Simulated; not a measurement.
# Nb16S16C8, a composed functional +U: a self-consistent calculation at fixed positions

Program: an electronic-structure code (development build), plane waves with its own PAW datasets. The cell is a slab in vacuum. It was generated, and needn't be a real material.

## Input

Lengths are in Å, energies in eV and positions fractional. Keys for the starting density, mixing and convergence are left out.

```yaml
crystal:
  lattice:
    - [8.563795, 0.0, 0.0]
    - [0.023451, 3.265423, 0.0]
    - [0.0, 0.0, 30.662606]
  atoms:
    - { symbol: Nb, position: [0.146242, 0.876763, 0.076192] }
    - { symbol: Nb, position: [0.134796, 0.45916, 0.175737] }
    - { symbol: Nb, position: [0.136496, 0.898016, 0.260223] }
    - { symbol: Nb, position: [0.169302, 0.417196, 0.351667] }
    - { symbol: Nb, position: [0.146449, 0.899296, 0.446239] }
    - { symbol: Nb, position: [0.125962, 0.383648, 0.538477] }
    - { symbol: Nb, position: [0.147902, 0.882975, 0.630161] }
    - { symbol: Nb, position: [0.140107, 0.421154, 0.718633] }
    - { symbol: Nb, position: [0.841513, 0.435462, 0.037583] }
    - { symbol: Nb, position: [0.853285, 0.94197, 0.146703] }
    - { symbol: Nb, position: [0.885453, 0.344041, 0.236447] }
    - { symbol: Nb, position: [0.869284, 0.912504, 0.324364] }
    - { symbol: Nb, position: [0.875981, 0.371039, 0.414165] }
    - { symbol: Nb, position: [0.858599, 0.831559, 0.503085] }
    - { symbol: Nb, position: [0.847231, 0.333318, 0.60264] }
    - { symbol: Nb, position: [0.847594, 0.825847, 0.684048] }
    - { symbol: S, position: [0.636685, 0.925381, 0.078927] }
    - { symbol: S, position: [0.65833, 0.462753, 0.171554] }
    - { symbol: S, position: [0.675108, 0.950646, 0.26795] }
    - { symbol: S, position: [0.648782, 0.449794, 0.355241] }
    - { symbol: S, position: [0.648857, 0.922657, 0.440771] }
    - { symbol: S, position: [0.666529, 0.37294, 0.531855] }
    - { symbol: S, position: [0.664695, 0.9044, 0.625381] }
    - { symbol: S, position: [0.629747, 0.412389, 0.721991] }
    - { symbol: S, position: [0.317336, 0.409633, 0.053281] }
    - { symbol: S, position: [0.32078, 0.952435, 0.139566] }
    - { symbol: S, position: [0.327061, 0.424542, 0.233171] }
    - { symbol: S, position: [0.312419, 0.85464, 0.31543] }
    - { symbol: S, position: [0.334475, 0.43948, 0.409293] }
    - { symbol: S, position: [0.332218, 0.839583, 0.506752] }
    - { symbol: S, position: [0.351127, 0.430612, 0.591031] }
    - { symbol: S, position: [0.326776, 0.939988, 0.691207] }
    - { symbol: C, position: [0.004627, 0.908799, 0.022116] }
    - { symbol: C, position: [0.967994, 0.438772, 0.108133] }
    - { symbol: C, position: [0.995222, 0.927421, 0.201476] }
    - { symbol: C, position: [0.988198, 0.420234, 0.294451] }
    - { symbol: C, position: [0.000259, 0.951772, 0.384472] }
    - { symbol: C, position: [0.995424, 0.459566, 0.47383] }
    - { symbol: C, position: [0.993559, 0.873568, 0.566792] }
    - { symbol: C, position: [0.995776, 0.425612, 0.656941] }
kpoints:
  mp_grid: { grid: [2, 6, 1], shift: [0.0, 0.5, 0.0] }
magnetization:
  spin_polarized: false
scf:
  occupations: { method: fermi_dirac, width: 0.1292 }
  lower_state_search: "off"
hamiltonian:
  pseudopotentials: { kind: paw }
  xc: { exchange: pbe, correlation: lda }
  hubbard:
    projectors: all-electron-ortho-atomic
    sites: [{ species: Nb, l: d, u_eff: 1.05 }]
basis:
  ecutwfc: 420
```

## Result

- Free energy: -90310.9152 eV per cell, -2257.7729 eV per atom (its zero depends on the PAW datasets)
- Energy extrapolated to zero smearing: -90310.5385 eV per cell
- Valence electrons: 336
- k-points at the start of the run: 6
- Spin: not polarised

Electrons near each atom are the smooth valence density's integral over a sphere (radii in Å: Nb 1.40, S 1.32, C 1.06). The spheres may overlap, only waves up to 11 Å⁻¹ are summed, and the values aren't ionic charges.

| Atom | Electrons |
|---|---|
| Nb 1 | 11.67 |
| Nb 2 | 11.66 |
| Nb 3 | 11.92 |
| Nb 4 | 11.76 |
| Nb 5 | 11.58 |
| Nb 6 | 11.58 |
| Nb 7 | 11.46 |
| Nb 8 | 11.32 |
| Nb 9 | 11.15 |
| Nb 10 | 11.58 |
| Nb 11 | 12.01 |
| Nb 12 | 11.69 |
| Nb 13 | 11.73 |
| Nb 14 | 11.77 |
| Nb 15 | 11.74 |
| Nb 16 | 11.52 |
| S 17 | 5.23 |
| S 18 | 5.39 |
| S 19 | 5.44 |
| S 20 | 5.28 |
| S 21 | 5.28 |
| S 22 | 5.43 |
| S 23 | 5.65 |
| S 24 | 5.12 |
| S 25 | 5.54 |
| S 26 | 5.45 |
| S 27 | 5.55 |
| S 28 | 5.84 |
| S 29 | 5.57 |
| S 30 | 5.42 |
| S 31 | 5.33 |
| S 32 | 5.51 |
| C 33 | 3.73 |
| C 34 | 3.79 |
| C 35 | 4.33 |
| C 36 | 4.19 |
| C 37 | 4.11 |
| C 38 | 4.24 |
| C 39 | 4.00 |
| C 40 | 4.14 |

Eigenvalues of the Hubbard occupation matrices (for one spin):

- Nb 1 4d: 0.32 0.36 0.37 0.45 0.47
- Nb 2 4d: 0.36 0.39 0.40 0.43 0.45
- Nb 3 4d: 0.37 0.39 0.40 0.44 0.51
- Nb 4 4d: 0.34 0.39 0.41 0.44 0.46
- Nb 5 4d: 0.34 0.37 0.41 0.43 0.47
- Nb 6 4d: 0.35 0.36 0.42 0.43 0.44
- Nb 7 4d: 0.37 0.38 0.41 0.41 0.43
- Nb 8 4d: 0.24 0.36 0.40 0.49 0.54
- Nb 9 4d: 0.25 0.33 0.39 0.42 0.47
- Nb 10 4d: 0.34 0.36 0.38 0.42 0.46
- Nb 11 4d: 0.36 0.39 0.41 0.44 0.45
- Nb 12 4d: 0.36 0.37 0.39 0.44 0.45
- Nb 13 4d: 0.35 0.38 0.39 0.43 0.46
- Nb 14 4d: 0.34 0.37 0.40 0.43 0.47
- Nb 15 4d: 0.38 0.39 0.40 0.43 0.45
- Nb 16 4d: 0.30 0.36 0.42 0.44 0.50

Long-wave Fourier components of the smooth valence density, as its integral over the cell times exp(-iG·r), in electrons:

| h k l | d, Å | Re | Im |
|---|---|---|---|
| 0 0 1 | 30.663 | -80.1 | -75.0 |
| 0 0 2 | 15.331 | -5.85 | -68.9 |
| 0 0 3 | 10.221 | 22.4 | -16.8 |
| 1 0 0 | 8.564 | 103 | -2.63 |
| 1 0 1 | 8.248 | -25.8 | -25.9 |
| 1 0 -1 | 8.248 | -21.9 | 28.9 |
| 0 0 4 | 7.666 | -3.87 | 2.89 |
| 1 0 2 | 7.476 | 0.34 | -14.0 |
| 1 0 -2 | 7.476 | -2.85 | 26.0 |
| 1 0 3 | 6.564 | 3.20 | 3.23 |
| 1 0 -3 | 6.564 | 9.22 | 0.26 |
| 0 0 5 | 6.133 | -15.6 | -19.7 |
| 1 0 4 | 5.712 | 1.78 | 2.59 |
| 1 0 -4 | 5.712 | 4.09 | -5.23 |

This state isn't known to be the ground state.
